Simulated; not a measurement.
# Ni5Eu, PBE: a self-consistent calculation at fixed positions

Program: an electronic-structure code (development build), plane waves with its own PAW datasets. The cell is strained, with displaced atoms. It was generated, and needn't be a real material.

## Input

Lengths are in Å, energies in eV and positions fractional. Keys for the starting density, mixing and convergence are left out.

```yaml
crystal:
  lattice:
    - [2.532045, 4.29629, 0.177181]
    - [-2.376427, 4.206444, 0.019164]
    - [0.126253, 0.090573, 3.794748]
  atoms:
    - { symbol: Ni, position: [0.354065, 0.304371, 0.015644] }
    - { symbol: Ni, position: [0.661461, 0.657488, 0.992374] }
    - { symbol: Eu, position: [0.982668, 0.012331, 0.996668] }
    - { symbol: Ni, position: [0.487923, 0.486767, 0.506974] }
    - { symbol: Ni, position: [0.523574, 0.025045, 0.490087] }
    - { symbol: Ni, position: [0.999169, 0.515925, 0.507365] }
kpoints:
  mp_grid: { grid: [4, 4, 5], shift: [0.0, 0.5, 0.0] }
magnetization:
  spin_polarized: false
scf:
  occupations: { method: fermi_dirac }
  lower_state_search: "off"
hamiltonian:
  pseudopotentials: { kind: paw }
  xc: pbe
basis:
  ecutwfc: 420
```

## Result

- Free energy: -37959.3525 eV per cell, -6326.5587 eV per atom (its zero depends on the PAW datasets)
- Energy extrapolated to zero smearing: -37958.8384 eV per cell
- Valence electrons: 107
- k-points at the start of the run: 40
- Spin: not polarised

Electrons near each atom are the smooth valence density's integral over a sphere (radii in Å: Ni 1.38, Eu 1.40). The spheres may overlap, only waves up to 11 Å⁻¹ are summed, and the values aren't ionic charges.

| Atom | Electrons |
|---|---|
| Ni 1 | 18.16 |
| Ni 2 | 17.97 |
| Eu 3 | 14.87 |
| Ni 4 | 18.13 |
| Ni 5 | 18.22 |
| Ni 6 | 17.98 |

Long-wave Fourier components of the smooth valence density, as its integral over the cell times exp(-iG·r), in electrons:

| h k l | d, Å | Re | Im |
|---|---|---|---|
| 1 0 0 | 4.307 | -20.7 | 3.45 |
| 1 1 0 | 4.246 | -17.5 | 7.93 |
| 0 1 0 | 4.181 | -16.9 | -4.76 |
| 0 0 1 | 3.786 | -3.41 | -0.10 |
| 1 0 1 | 2.962 | 5.96 | 2.33 |
| 1 1 1 | 2.891 | 11.0 | -6.67 |
| 0 1 -1 | 2.853 | 12.6 | 1.52 |
| 1 1 -1 | 2.764 | 7.11 | -9.25 |
| 0 1 1 | 2.762 | 8.56 | -1.91 |
| 1 0 -1 | 2.738 | 8.20 | -0.74 |
| 2 1 0 | 2.488 | 19.0 | -5.50 |
| 1 -1 0 | 2.449 | 19.1 | -4.11 |
| 1 2 0 | 2.415 | 20.5 | 4.37 |
| 2 0 0 | 2.154 | 31.2 | 0.74 |

This state isn't known to be the ground state.
